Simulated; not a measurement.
# F6ReAg, r2SCAN: a self-consistent calculation at fixed positions

Program: an electronic-structure code (development build), plane waves with its own PAW datasets. The cell is a known structure type with other elements put in, at an estimated volume. It was generated, and needn't be a real material.

## Input

Lengths are in Å, energies in eV and positions fractional. Keys for the starting density, mixing and convergence are left out.

```yaml
crystal:
  lattice:
    - [3.56508764, 2.05830833, 2.46358269]
    - [-3.56508764, 2.05830833, 2.46358269]
    - [0.0, -4.11660679, 2.46358269]
  atoms:
    - { symbol: F, position: [0.1926, 0.9201, 0.2905] }
    - { symbol: F, position: [0.2905, 0.1926, 0.9201] }
    - { symbol: F, position: [0.9201, 0.2905, 0.1926] }
    - { symbol: F, position: [0.8074, 0.0799, 0.7095] }
    - { symbol: F, position: [0.7095, 0.8074, 0.0799] }
    - { symbol: F, position: [0.0799, 0.7095, 0.8074] }
    - { symbol: Re, position: [0.0, 0.0, 0.0] }
    - { symbol: Ag, position: [0.5, 0.5, 0.5] }
kpoints:
  mp_grid: { grid: [4, 4, 4], shift: [0.5, 0.5, 0.5] }
magnetization:
  spin_polarized: false
scf:
  occupations: { method: fermi_dirac }
  lower_state_search: "off"
hamiltonian:
  pseudopotentials: { kind: paw }
  xc: r2scan
basis:
  ecutwfc: 500
```

## Result

- Free energy: -23336.3955 eV per cell, -2917.0494 eV per atom (its zero depends on the PAW datasets)
- Energy extrapolated to zero smearing: -23336.2655 eV per cell
- Valence electrons: 76
- k-points at the start of the run: 12
- Spin: not polarised

Electrons near each atom are the smooth valence density's integral over a sphere (radii in Å: F 0.96, Re 1.40, Ag 1.40). The spheres may overlap, only waves up to 11 Å⁻¹ are summed, and the values aren't ionic charges.

| Atom | Electrons |
|---|---|
| F 1 | 6.94 |
| F 2 | 6.94 |
| F 3 | 6.94 |
| F 4 | 6.94 |
| F 5 | 6.94 |
| F 6 | 6.94 |
| Re 7 | 18.19 |
| Ag 8 | 17.75 |

Long-wave Fourier components of the smooth valence density, as its integral over the cell times exp(-iG·r), in electrons:

| h k l | d, Å | Re | Im |
|---|---|---|---|
| 0 0 1 | 4.739 | 7.66 | 0.00 |
| 0 1 0 | 4.739 | 7.66 | 0.00 |
| 1 0 0 | 4.739 | 7.66 | 0.00 |
| 1 -1 0 | 3.565 | 23.3 | 0.00 |
| 0 1 -1 | 3.565 | 23.3 | 0.00 |
| 1 0 -1 | 3.565 | 23.3 | 0.00 |
| 0 1 1 | 3.171 | 21.7 | 0.00 |
| 1 0 1 | 3.171 | 21.7 | 0.00 |
| 1 1 0 | 3.171 | 21.7 | 0.00 |
| 1 -1 1 | 2.849 | 0.80 | 0.00 |
| 1 -1 -1 | 2.849 | 0.80 | 0.00 |
| 1 1 -1 | 2.849 | 0.80 | 0.00 |
| 1 1 1 | 2.464 | -28.2 | 0.00 |
| 0 0 2 | 2.369 | 6.34 | 0.00 |

This state isn't known to be the ground state.
